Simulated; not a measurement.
# Mg2In2, PBE: a self-consistent calculation at fixed positions

Program: an electronic-structure code (development build), plane waves with its own PAW datasets. The cell is strained, with displaced atoms. It was generated, and needn't be a real material.

## Input

Lengths are in Å, energies in eV and positions fractional. Keys for the starting density, mixing and convergence are left out.

```yaml
crystal:
  lattice:
    - [4.475065, 0.114992, -0.033531]
    - [0.114992, 4.588579, 0.002774]
    - [-0.032155, 0.00266, 4.379772]
  atoms:
    - { symbol: Mg, position: [0.959881, 0.483555, 0.52301] }
    - { symbol: Mg, position: [0.504835, 0.004705, 0.499064] }
    - { symbol: In, position: [0.042693, 0.987447, 0.023398] }
    - { symbol: In, position: [0.543531, 0.452813, 0.00854] }
kpoints:
  mp_grid: { grid: [4, 4, 4], shift: [0.5, 0.5, 0.0] }
magnetization:
  spin_polarized: false
scf:
  occupations: { method: gaussian, width: 0.0347 }
  lower_state_search: "off"
hamiltonian:
  pseudopotentials: { kind: paw }
  xc: pbe
basis:
  ecutwfc: 420
```

## Result

- Free energy: -15043.4732 eV per cell, -3760.8683 eV per atom (its zero depends on the PAW datasets)
- Energy extrapolated to zero smearing: -15043.4727 eV per cell
- Valence electrons: 46
- k-points at the start of the run: 32
- Spin: not polarised

Electrons near each atom are the smooth valence density's integral over a sphere (radii in Å: Mg 1.40, In 1.40). The spheres may overlap, only waves up to 11 Å⁻¹ are summed, and the values aren't ionic charges.

| Atom | Electrons |
|---|---|
| Mg 1 | 8.90 |
| Mg 2 | 8.90 |
| In 3 | 11.50 |
| In 4 | 11.51 |

Long-wave Fourier components of the smooth valence density, as the integral over the cell of the density times exp(-iG·r), in electrons:

| h k l | d, Å | Re | Im |
|---|---|---|---|
| 0 1 0 | 4.584 | 0.45 | -3.26 |
| 1 0 0 | 4.470 | -0.25 | 2.37 |
| 0 0 1 | 4.379 | 3.22 | -0.84 |
| 1 1 0 | 3.285 | 1.98 | -3.49 |
| 0 1 1 | 3.169 | 0.21 | -2.56 |
| 0 1 -1 | 3.164 | 0.06 | 1.11 |
| 1 0 -1 | 3.152 | 0.70 | -2.30 |
| 1 -1 0 | 3.122 | -0.32 | -8.00 |
| 1 0 1 | 3.105 | -0.21 | -1.59 |
| 1 1 -1 | 2.640 | 25.7 | 2.98 |
| 1 1 1 | 2.616 | 25.9 | -1.34 |
| 1 -1 -1 | 2.556 | 24.7 | -2.58 |
| 1 -1 1 | 2.529 | 23.7 | -6.62 |
| 0 2 0 | 2.292 | 22.6 | 4.96 |

This state isn't known to be the ground state.
